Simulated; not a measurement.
# Cs2F6Co, LDA +U: a self-consistent calculation at fixed positions

Program: an electronic-structure code (development build), plane waves with its own PAW datasets. The cell is a crystal's, with a point defect. It was generated, and needn't be a real material.

## Input

Lengths are in Å, energies in eV and positions fractional. Keys for the starting density, mixing and convergence are left out.

```yaml
crystal:
  lattice:
    - [-0.016309, 4.412864, 4.381055]
    - [4.385047, -0.014773, 4.379519]
    - [4.372849, 4.39913, -0.002575]
  atoms:
    - { symbol: Cs, position: [0.251556, 0.243457, 0.240867] }
    - { symbol: Cs, position: [0.7271, 0.762782, 0.753482] }
    - { symbol: F, position: [0.820648, 0.175553, 0.201951] }
    - { symbol: F, position: [0.216036, 0.816391, 0.183955] }
    - { symbol: F, position: [0.188206, 0.81907, 0.830821] }
    - { symbol: Co, position: [0.810541, 0.203692, 0.799714] }
    - { symbol: F, position: [0.172187, 0.236849, 0.781165] }
    - { symbol: F, position: [0.832676, 0.806671, 0.178693] }
    - { symbol: F, position: [0.016169, 0.981651, 0.008865] }
kpoints:
  mp_grid: { grid: [4, 4, 4], shift: [0.0, 0.0, 0.5] }
magnetization:
  spin_polarized: false
scf:
  occupations: { method: fermi_dirac }
hamiltonian:
  pseudopotentials: { kind: paw }
  xc: lda
  hubbard:
    projectors: all-electron-ortho-atomic
    sites: [{ species: Co, l: d, u_eff: 1.04 }]
basis:
  ecutwfc: 420
```

## Result

- Free energy: -20819.3219 eV per cell, -2313.2580 eV per atom (its zero depends on the PAW datasets)
- Energy extrapolated to zero smearing: -20819.1280 eV per cell
- Valence electrons: 77
- k-points at the start of the run: 32
- Spin: not polarised

Electrons near each atom are the smooth valence density's integral over a sphere (radii in Å: Cs 1.40, F 0.96, Co 1.39). The spheres may overlap, only waves up to 11 Å⁻¹ are summed, and the values aren't ionic charges.

| Atom | Electrons |
|---|---|
| Cs 1 | 6.67 |
| Cs 2 | 6.68 |
| F 3 | 6.59 |
| F 4 | 6.64 |
| F 5 | 6.66 |
| Co 6 | 16.38 |
| F 7 | 6.61 |
| F 8 | 6.66 |
| F 9 | 6.81 |

Eigenvalues of the Hubbard occupation matrices (for one spin):

- Co 6 3d: 0.42 0.76 0.92 0.93 0.96

Long-wave Fourier components of the smooth valence density, as the integral over the cell of the density times exp(-iG·r), in electrons:

| h k l | d, Å | Re | Im |
|---|---|---|---|
| 1 0 0 | 5.086 | 23.7 | 6.54 |
| 0 1 0 | 5.083 | 22.2 | -8.05 |
| 0 0 1 | 5.065 | 22.9 | 7.81 |
| 1 1 1 | 5.061 | 23.6 | 6.11 |
| 1 0 1 | 4.413 | 4.00 | 3.62 |
| 0 1 1 | 4.387 | 20.8 | 0.56 |
| 1 1 0 | 4.382 | 19.3 | -1.71 |
| 1 -1 0 | 3.122 | 0.31 | 5.92 |
| 0 1 -1 | 3.110 | -1.18 | 1.18 |
| 2 1 1 | 3.109 | 1.20 | 5.65 |
| 1 0 -1 | 3.102 | 14.6 | -1.41 |
| 1 1 2 | 3.101 | 1.12 | 7.91 |
| 1 2 1 | 3.099 | 13.7 | 0.15 |
| 2 0 1 | 2.663 | 1.29 | -3.34 |

This state isn't known to be the ground state. Spin polarisation was switched off, and a magnetic state may lie much lower.
